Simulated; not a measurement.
# K4Br3Cl, ωPBEh: a self-consistent calculation at fixed positions

Program: an electronic-structure code (development build), plane waves with its own PAW datasets. The cell is a known structure type with other elements put in, then strained and with its atoms displaced. It was generated, and needn't be a real material.

## Input

Lengths are in Å, energies in eV and positions fractional. Keys for the starting density, mixing and convergence are left out.

```yaml
crystal:
  lattice:
    - [6.935412, 0.045103, -0.02679]
    - [0.045103, 7.023996, 0.102651]
    - [-0.02679, 0.102651, 6.984034]
  atoms:
    - { symbol: K, position: [0.952767, 0.016116, 0.941081] }
    - { symbol: K, position: [0.465801, 0.487876, 0.987713] }
    - { symbol: K, position: [0.525718, 0.052314, 0.511102] }
    - { symbol: K, position: [0.985548, 0.523097, 0.503172] }
    - { symbol: Br, position: [0.991218, 0.579069, 0.98578] }
    - { symbol: Br, position: [0.972113, 0.95201, 0.511265] }
    - { symbol: Br, position: [0.538986, 0.054517, 0.000868] }
    - { symbol: Cl, position: [0.464296, 0.441371, 0.53012] }
kpoints:
  mp_grid: { grid: [2, 2, 2], shift: [0, 0, 0] }
magnetization:
  spin_polarized: false
scf:
  occupations: { method: fermi_dirac }
hamiltonian:
  pseudopotentials: { kind: paw }
  xc: wpbeh
basis:
  ecutwfc: 420
```

## Result

The hybrid ran on the mesh above. Its free energy and density were then corrected to a 3×3×3 mesh, by adding the change that a PBE run showed between the two meshes.

- Free energy: -15606.6442 eV per cell, -1950.8305 eV per atom (its zero depends on the PAW datasets)
- Valence electrons: 64
- k-points at the start of the run: 8
- Spin: not polarised

Electrons near each atom are the smooth valence density's integral over a sphere (radii in Å: K 1.40, Br 1.40, Cl 1.28). The spheres may overlap, only waves up to 11 Å⁻¹ are summed, and the values aren't ionic charges.

| Atom | Electrons |
|---|---|
| K 1 | 7.85 |
| K 2 | 7.80 |
| K 3 | 7.83 |
| K 4 | 7.80 |
| Br 5 | 6.09 |
| Br 6 | 6.12 |
| Br 7 | 6.12 |
| Cl 8 | 6.23 |

Long-wave Fourier components of the smooth valence density, as its integral over the cell times exp(-iG·r), in electrons:

| h k l | d, Å | Re | Im |
|---|---|---|---|
| 0 1 0 | 7.021 | -0.01 | -2.33 |
| 0 0 1 | 6.982 | -0.65 | 6.26 |
| 1 0 0 | 6.935 | -0.09 | 4.05 |
| 0 1 1 | 5.025 | 0.84 | 2.43 |
| 1 1 0 | 4.967 | 0.65 | 17.9 |
| 1 0 -1 | 4.940 | 0.32 | -0.76 |
| 1 -1 0 | 4.902 | 0.81 | -3.91 |
| 1 0 1 | 4.901 | -0.77 | 1.93 |
| 0 1 -1 | 4.880 | -0.08 | 0.05 |
| 1 1 1 | 4.076 | 6.04 | 2.15 |
| 1 -1 -1 | 4.062 | 6.67 | 1.16 |
| 1 1 -1 | 4.019 | 9.36 | -3.66 |
| 1 -1 1 | 3.963 | 5.90 | 7.01 |
| 0 2 0 | 3.511 | 32.6 | -5.88 |

This state isn't known to be the ground state.
